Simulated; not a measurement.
# Y2Ag4, r2SCAN: a self-consistent calculation at fixed positions

Program: an electronic-structure code (development build), plane waves with its own PAW datasets. The cell is a known structure type with other elements put in, then strained and with its atoms displaced. It was generated, and needn't be a real material.

## Input

Lengths are in Å, energies in eV and positions fractional. Keys for the starting density, mixing and convergence are left out.

```yaml
crystal:
  lattice:
    - [-2.393297, 3.788744, 3.96054]
    - [4.852461, -0.067547, 0.097045]
    - [2.288841, 3.667745, -3.913442]
  atoms:
    - { symbol: "Y", position: [0.728358, 0.541416, 0.67596] }
    - { symbol: "Y", position: [0.197974, 0.490539, 0.245412] }
    - { symbol: Ag, position: [0.236645, 0.229044, 0.890522] }
    - { symbol: Ag, position: [0.584705, 0.177197, 0.242264] }
    - { symbol: Ag, position: [0.777812, 0.795841, 0.136477] }
    - { symbol: Ag, position: [0.339462, 0.771968, 0.738955] }
kpoints:
  mp_grid: { grid: [4, 4, 4], shift: [0.0, 0.0, 0.0] }
magnetization:
  spin_polarized: false
scf:
  occupations: { method: tetrahedron }
  lower_state_search: "off"
hamiltonian:
  pseudopotentials: { kind: paw }
  xc: r2scan
basis:
  ecutwfc: 500
```

## Result

- Free energy: -38135.2712 eV per cell, -6355.8785 eV per atom (its zero depends on the PAW datasets)
- Valence electrons: 98
- k-points at the start of the run: 36
- Spin: not polarised

Electrons near each atom are the smooth valence density's integral over a sphere (radii in Å: Y 1.40, Ag 1.40). The spheres may overlap, only waves up to 11 Å⁻¹ are summed, and the values aren't ionic charges.

| Atom | Electrons |
|---|---|
| Y 1 | 8.68 |
| Y 2 | 8.71 |
| Ag 3 | 18.35 |
| Ag 4 | 18.17 |
| Ag 5 | 18.14 |
| Ag 6 | 18.28 |

Long-wave Fourier components of the smooth valence density, as the integral over the cell of the density times exp(-iG·r), in electrons:

| h k l | d, Å | Re | Im |
|---|---|---|---|
| 1 0 0 | 5.481 | -17.4 | -5.50 |
| 0 0 1 | 5.405 | 19.9 | -2.96 |
| 0 1 0 | 4.220 | 1.28 | 2.37 |
| 1 -1 0 | 4.118 | 4.54 | -0.81 |
| 1 -1 -1 | 4.067 | 20.9 | 1.47 |
| 0 1 1 | 4.012 | -2.67 | -10.2 |
| 1 0 -1 | 3.983 | -25.2 | -4.60 |
| 1 0 1 | 3.727 | 30.8 | -2.88 |
| 0 1 -1 | 2.903 | 13.5 | 1.04 |
| 1 1 0 | 2.888 | -15.1 | 6.89 |
| 2 -1 -1 | 2.824 | -12.2 | -0.30 |
| 1 -1 1 | 2.818 | 14.9 | 2.49 |
| 2 -1 0 | 2.791 | 31.0 | 12.2 |
| 1 1 1 | 2.770 | 17.2 | 14.9 |

This state isn't known to be the ground state.
